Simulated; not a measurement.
# InRu, a composed functional: a self-consistent calculation at fixed positions

Program: an electronic-structure code (development build), plane waves with its own PAW datasets. The cell is a known structure type with other elements put in, then strained and with its atoms displaced. It was generated, and needn't be a real material.

## Input

Lengths are in Å, energies in eV and positions fractional. Keys for the starting density, mixing and convergence are left out.

```yaml
crystal:
  lattice:
    - [0.023847, 2.74069, 2.78714]
    - [2.787079, 0.014064, 2.796923]
    - [2.781002, 2.744396, 0.020141]
  atoms:
    - { symbol: In, position: [0.978687, 0.014015, 0.013543] }
    - { symbol: Ru, position: [0.521757, 0.487502, 0.515342] }
kpoints:
  mp_grid: { grid: [6, 6, 6], shift: [0.0, 0.5, 0.0] }
magnetization:
  spin_polarized: false
scf:
  occupations: { method: fermi_dirac }
  lower_state_search: "off"
hamiltonian:
  pseudopotentials: { kind: paw }
  xc: { exchange: r2scan, correlation: pbe }
basis:
  ecutwfc: 500
```

## Result

- Free energy: -11500.1016 eV per cell, -5750.0508 eV per atom (its zero depends on the PAW datasets)
- Energy extrapolated to zero smearing: -11500.0459 eV per cell
- Valence electrons: 29
- k-points at the start of the run: 108
- Spin: not polarised

Electrons near each atom are the smooth valence density's integral over a sphere (radii in Å: In 1.40, Ru 1.40). The spheres may overlap, only waves up to 11 Å⁻¹ are summed, and the values aren't ionic charges.

| Atom | Electrons |
|---|---|
| In 1 | 11.57 |
| Ru 2 | 14.98 |

Long-wave Fourier components of the smooth valence density, as its integral over the cell times exp(-iG·r), in electrons:

| h k l | d, Å | Re | Im |
|---|---|---|---|
| 1 1 1 | 3.213 | -2.17 | 1.28 |
| 0 1 0 | 3.191 | -2.28 | -1.52 |
| 0 0 1 | 3.182 | -2.25 | 0.31 |
| 1 0 0 | 3.176 | -2.24 | 2.47 |
| 1 1 0 | 2.782 | 16.0 | -0.20 |
| 0 1 1 | 2.772 | 15.8 | -1.36 |
| 1 0 1 | 2.736 | 15.5 | -1.70 |
| 1 2 1 | 1.974 | 10.4 | -1.03 |
| 2 1 1 | 1.954 | 9.98 | -1.18 |
| 1 1 2 | 1.953 | 10.0 | -1.97 |
| 1 0 -1 | 1.953 | 10.1 | 0.78 |
| 0 1 -1 | 1.947 | 10.1 | 0.96 |
| 1 -1 0 | 1.941 | 9.89 | -0.18 |
| 2 2 1 | 1.682 | -0.48 | 0.91 |

This state isn't known to be the ground state.
